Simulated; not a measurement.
# AsH, PBEsol with spin-orbit coupling: a self-consistent calculation at fixed positions

Program: an electronic-structure code (development build), plane waves with its own PAW datasets. The cell is a known structure type with other elements put in, then strained and with its atoms displaced. It was generated, and needn't be a real material.

## Input

Lengths are in Å, energies in eV and positions fractional. Keys for the starting density, mixing and convergence are left out.

```yaml
crystal:
  lattice:
    - [4.091825, -0.000423, 0.000244]
    - [-0.000662, 6.39964, 0.000592]
    - [0.000226, 0.000352, 3.804251]
  atoms:
    - { symbol: As, position: [0.037125, 0.004502, 0.008924] }
    - { symbol: H, position: [0.549087, 0.01999, 0.060887] }
kpoints:
  mp_grid: { grid: [5, 3, 5], shift: [0.5, 0.5, 0.5] }
magnetization:
  noncollinear: true
  spin_orbit: true
scf:
  occupations: { method: gaussian, width: 0.0218 }
hamiltonian:
  pseudopotentials: { kind: paw_fr }
  xc: pbesol
basis:
  ecutwfc: 420
```

## Result

- Free energy: -4825.6441 eV per cell, -2412.8221 eV per atom (its zero depends on the PAW datasets)
- Energy extrapolated to zero smearing: -4825.6434 eV per cell
- Valence electrons: 16
- k-points at the start of the run: 38
- Spin: spinor wavefunctions, with every site's spin moment under 0.01 μB

Electrons near each atom are the smooth valence density's integral over a sphere (radii in Å: As 1.40, H 0.66). The spheres may overlap, only waves up to 11 Å⁻¹ are summed, and the values aren't ionic charges.

| Atom | Electrons |
|---|---|
| As 1 | 13.47 |
| H 2 | 0.52 |

Long-wave Fourier components of the smooth valence density, as its integral over the cell times exp(-iG·r), in electrons:

| h k l | d, Å | Re | Im |
|---|---|---|---|
| 0 1 0 | 6.400 | 14.4 | -0.49 |
| 1 0 0 | 4.092 | 10.6 | -2.46 |
| 0 0 1 | 3.804 | 11.9 | -0.91 |
| 1 -1 0 | 3.448 | 9.86 | -2.07 |
| 1 1 0 | 3.447 | 9.78 | -2.47 |
| 0 1 1 | 3.270 | 11.0 | -1.21 |
| 0 1 -1 | 3.270 | 11.1 | 0.46 |
| 0 2 0 | 3.200 | 11.1 | -0.75 |
| 1 0 1 | 2.786 | 8.54 | -2.29 |
| 1 0 -1 | 2.786 | 8.64 | -1.69 |
| 1 -1 1 | 2.555 | 8.09 | -1.99 |
| 1 -1 -1 | 2.555 | 8.21 | -1.42 |
| 1 1 1 | 2.555 | 8.03 | -2.36 |
| 1 1 -1 | 2.554 | 8.12 | -1.76 |

A later search on this cell and these settings reached a state 85 meV per atom lower, so the state above isn't the ground state.
